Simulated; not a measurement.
# TeSeLiAlF6, r2SCAN: a self-consistent calculation at fixed positions

Program: an electronic-structure code (development build), plane waves with its own PAW datasets. The cell is a crystal's, with a point defect. It was generated, and needn't be a real material.

## Input

Lengths are in Å, energies in eV and positions fractional. Keys for the starting density, mixing and convergence are left out.

```yaml
crystal:
  lattice:
    - [-0.110178, 3.86475, 3.787666]
    - [3.799964, -0.039937, 3.717425]
    - [3.800458, 3.795003, -0.040431]
  atoms:
    - { symbol: Te, position: [0.242119, 0.276106, 0.243173] }
    - { symbol: Se, position: [0.757643, 0.762796, 0.737748] }
    - { symbol: Li, position: [0.44337, 0.474753, 0.502747] }
    - { symbol: Al, position: [0.999537, 0.017339, 0.982809] }
    - { symbol: F, position: [0.847145, 0.169066, 0.227922] }
    - { symbol: F, position: [0.230485, 0.766454, 0.304117] }
    - { symbol: F, position: [0.297285, 0.753037, 0.773726] }
    - { symbol: F, position: [0.769637, 0.253438, 0.759784] }
    - { symbol: F, position: [0.253965, 0.241312, 0.749224] }
    - { symbol: F, position: [0.808794, 0.765123, 0.231079] }
kpoints:
  mp_grid: { grid: [4, 4, 4], shift: [0.0, 0.5, 0.0] }
magnetization:
  spin_polarized: false
scf:
  occupations: { method: fermi_dirac }
  lower_state_search: "off"
hamiltonian:
  pseudopotentials: { kind: paw }
  xc: r2scan
total_charge: 2
basis:
  ecutwfc: 500
```

## Result

- Free energy: -18093.8237 eV per cell, -1809.3824 eV per atom (its zero depends on the PAW datasets)
- Energy extrapolated to zero smearing: -18093.7241 eV per cell
- Valence electrons: 78
- k-points at the start of the run: 32
- Spin: not polarised

Electrons near each atom are the smooth valence density's integral over a sphere (radii in Å: Te 1.40, Se 1.40, Li 1.40, Al 1.40, F 0.96). The spheres may overlap, only waves up to 11 Å⁻¹ are summed, and the values aren't ionic charges.

| Atom | Electrons |
|---|---|
| Te 1 | 13.25 |
| Se 2 | 14.17 |
| Li 3 | 5.00 |
| Al 4 | 5.79 |
| F 5 | 6.83 |
| F 6 | 6.68 |
| F 7 | 6.68 |
| F 8 | 6.71 |
| F 9 | 6.77 |
| F 10 | 6.74 |

Long-wave Fourier components of the smooth valence density, as its integral over the cell times exp(-iG·r), in electrons:

| h k l | d, Å | Re | Im |
|---|---|---|---|
| 1 0 0 | 4.513 | 5.75 | -0.91 |
| 0 0 1 | 4.406 | -0.73 | 1.64 |
| 0 1 0 | 4.403 | 2.69 | 1.49 |
| 1 1 1 | 4.344 | 4.03 | -3.14 |
| 0 1 1 | 3.853 | -7.11 | -3.62 |
| 1 0 1 | 3.849 | -9.14 | -5.04 |
| 1 1 0 | 3.772 | -7.73 | 3.02 |
| 1 -1 0 | 2.762 | 13.1 | 6.26 |
| 1 0 -1 | 2.735 | 11.5 | 8.41 |
| 2 1 1 | 2.704 | 8.85 | -0.16 |
| 1 1 2 | 2.685 | 11.9 | 6.42 |
| 0 1 -1 | 2.684 | 9.47 | -1.05 |
| 1 2 1 | 2.657 | 10.4 | -4.02 |
| 1 -1 -1 | 2.357 | -2.98 | 1.48 |

This state isn't known to be the ground state.
